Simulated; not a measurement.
# Sb4As4Ca2, PBE0: a self-consistent calculation at fixed positions

Program: an electronic-structure code (development build), plane waves with its own PAW datasets. The cell is a known structure type with other elements put in, at an estimated volume. It was generated, and needn't be a real material.

## Input

Lengths are in Å, energies in eV and positions fractional. Keys for the starting density, mixing and convergence are left out.

```yaml
crystal:
  lattice:
    - [4.268321, 0.0, 0.0]
    - [-2.134161, 3.696478, 0.0]
    - [0.0, 0.0, 18.2393]
  atoms:
    - { symbol: Sb, position: [0.33333, 0.66667, 0.17198] }
    - { symbol: Sb, position: [0.66667, 0.33333, 0.67198] }
    - { symbol: Sb, position: [0.33333, 0.66667, 0.32802] }
    - { symbol: Sb, position: [0.66667, 0.33333, 0.82802] }
    - { symbol: As, position: [0.33333, 0.66667, 0.60362] }
    - { symbol: As, position: [0.66667, 0.33333, 0.10362] }
    - { symbol: As, position: [0.33333, 0.66667, 0.89638] }
    - { symbol: As, position: [0.66667, 0.33333, 0.39638] }
    - { symbol: Ca, position: [0.0, 0.0, 0.0] }
    - { symbol: Ca, position: [0.0, 0.0, 0.5] }
kpoints:
  mp_grid: { grid: [3, 3, 1], shift: [0, 0, 0] }
magnetization:
  spin_polarized: false
scf:
  occupations: { method: fermi_dirac }
hamiltonian:
  pseudopotentials: { kind: paw }
  xc: pbe0
basis:
  ecutwfc: 420
```

## Result

The hybrid ran on the mesh above. Its free energy and density were then corrected to a 5×5×1 mesh, by adding the change that a PBE run showed between the two meshes.

- Free energy: -49017.0504 eV per cell, -4901.7050 eV per atom (its zero depends on the PAW datasets)
- Valence electrons: 140
- k-points at the start of the run: 3
- Spin: not polarised

Electrons near each atom are the smooth valence density's integral over a sphere (radii in Å: Sb 1.40, As 1.40, Ca 1.40). The spheres may overlap, only waves up to 11 Å⁻¹ are summed, and the values aren't ionic charges.

| Atom | Electrons |
|---|---|
| Sb 1 | 13.01 |
| Sb 2 | 13.01 |
| Sb 3 | 13.01 |
| Sb 4 | 13.01 |
| As 5 | 14.06 |
| As 6 | 14.06 |
| As 7 | 14.06 |
| As 8 | 14.06 |
| Ca 9 | 8.37 |
| Ca 10 | 8.37 |

Long-wave Fourier components of the smooth valence density, as its integral over the cell times exp(-iG·r), in electrons:

| h k l | d, Å | Re | Im |
|---|---|---|---|
| 0 0 2 | 9.120 | 2.31 | 0.00 |
| 0 0 4 | 4.560 | -45.4 | 0.00 |
| 0 1 0 | 3.696 | -30.3 | 0.00 |
| 1 -1 0 | 3.696 | -30.3 | 0.00 |
| 1 0 0 | 3.696 | -30.3 | 0.00 |
| 0 1 1 | 3.623 | 7.33 | 0.00 |
| 0 1 -1 | 3.623 | -7.33 | 0.00 |
| 1 0 1 | 3.623 | -7.33 | 0.00 |
| 1 0 -1 | 3.623 | 7.33 | 0.00 |
| 1 -1 1 | 3.623 | 7.33 | 0.00 |
| 1 -1 -1 | 3.623 | -7.33 | 0.00 |
| 0 1 2 | 3.426 | 17.3 | 0.00 |
| 0 1 -2 | 3.426 | 17.3 | 0.00 |
| 1 -1 2 | 3.426 | 17.3 | 0.00 |

This state isn't known to be the ground state.
